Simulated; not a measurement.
# SrPdSn3, r2SCAN: a self-consistent calculation at fixed positions

Program: an electronic-structure code (development build), plane waves with its own PAW datasets. The cell is strained, with displaced atoms. It was generated, and needn't be a real material.

## Input

Lengths are in Å, energies in eV and positions fractional. Keys for the starting density, mixing and convergence are left out.

```yaml
crystal:
  lattice:
    - [-0.044777, 4.995521, 0.023575]
    - [4.866372, -0.044777, 0.013474]
    - [2.395002, 2.447737, -5.815587]
  atoms:
    - { symbol: Sr, position: [0.06431, 0.884655, 0.031603] }
    - { symbol: Pd, position: [0.61395, 0.609469, 0.700906] }
    - { symbol: Sn, position: [0.740061, 0.282524, 0.514282] }
    - { symbol: Sn, position: [0.341049, 0.766096, 0.441998] }
    - { symbol: Sn, position: [0.436506, 0.421308, 0.145252] }
kpoints:
  mp_grid: { grid: [4, 4, 3], shift: [0.0, 0.0, 0.5] }
magnetization:
  spin_polarized: false
scf:
  occupations: { method: gaussian, width: 0.0888 }
  lower_state_search: "off"
hamiltonian:
  pseudopotentials: { kind: paw }
  xc: r2scan
basis:
  ecutwfc: 500
```

## Result

- Free energy: -28658.1529 eV per cell, -5731.6306 eV per atom (its zero depends on the PAW datasets)
- Energy extrapolated to zero smearing: -28658.1497 eV per cell
- Valence electrons: 70
- k-points at the start of the run: 26
- Spin: not polarised

Electrons near each atom are the smooth valence density's integral over a sphere (radii in Å: Sr 1.40, Pd 1.40, Sn 1.40). The spheres may overlap, only waves up to 11 Å⁻¹ are summed, and the values aren't ionic charges.

| Atom | Electrons |
|---|---|
| Sr 1 | 8.02 |
| Pd 2 | 17.54 |
| Sn 3 | 12.34 |
| Sn 4 | 12.29 |
| Sn 5 | 12.33 |

Long-wave Fourier components of the smooth valence density, as its integral over the cell times exp(-iG·r), in electrons:

| h k l | d, Å | Re | Im |
|---|---|---|---|
| 0 0 1 | 5.834 | -12.9 | 1.14 |
| 1 0 0 | 4.608 | -21.5 | 4.57 |
| 1 0 1 | 4.576 | -7.89 | -12.4 |
| 0 1 0 | 4.500 | -17.0 | 8.89 |
| 0 1 1 | 4.482 | -3.70 | -6.14 |
| 1 -1 0 | 3.517 | 7.33 | -4.39 |
| 1 1 1 | 3.454 | 8.24 | 11.3 |
| 1 0 -1 | 3.083 | 20.6 | -6.10 |
| 1 0 2 | 3.055 | 16.1 | 3.73 |
| 0 1 -1 | 3.046 | 8.59 | 2.79 |
| 0 1 2 | 3.030 | 6.38 | 7.77 |
| 1 -1 -1 | 3.016 | 17.6 | -12.0 |
| 1 -1 1 | 3.009 | 18.3 | 0.48 |
| 1 1 0 | 2.986 | 25.7 | -9.87 |

This state isn't known to be the ground state.
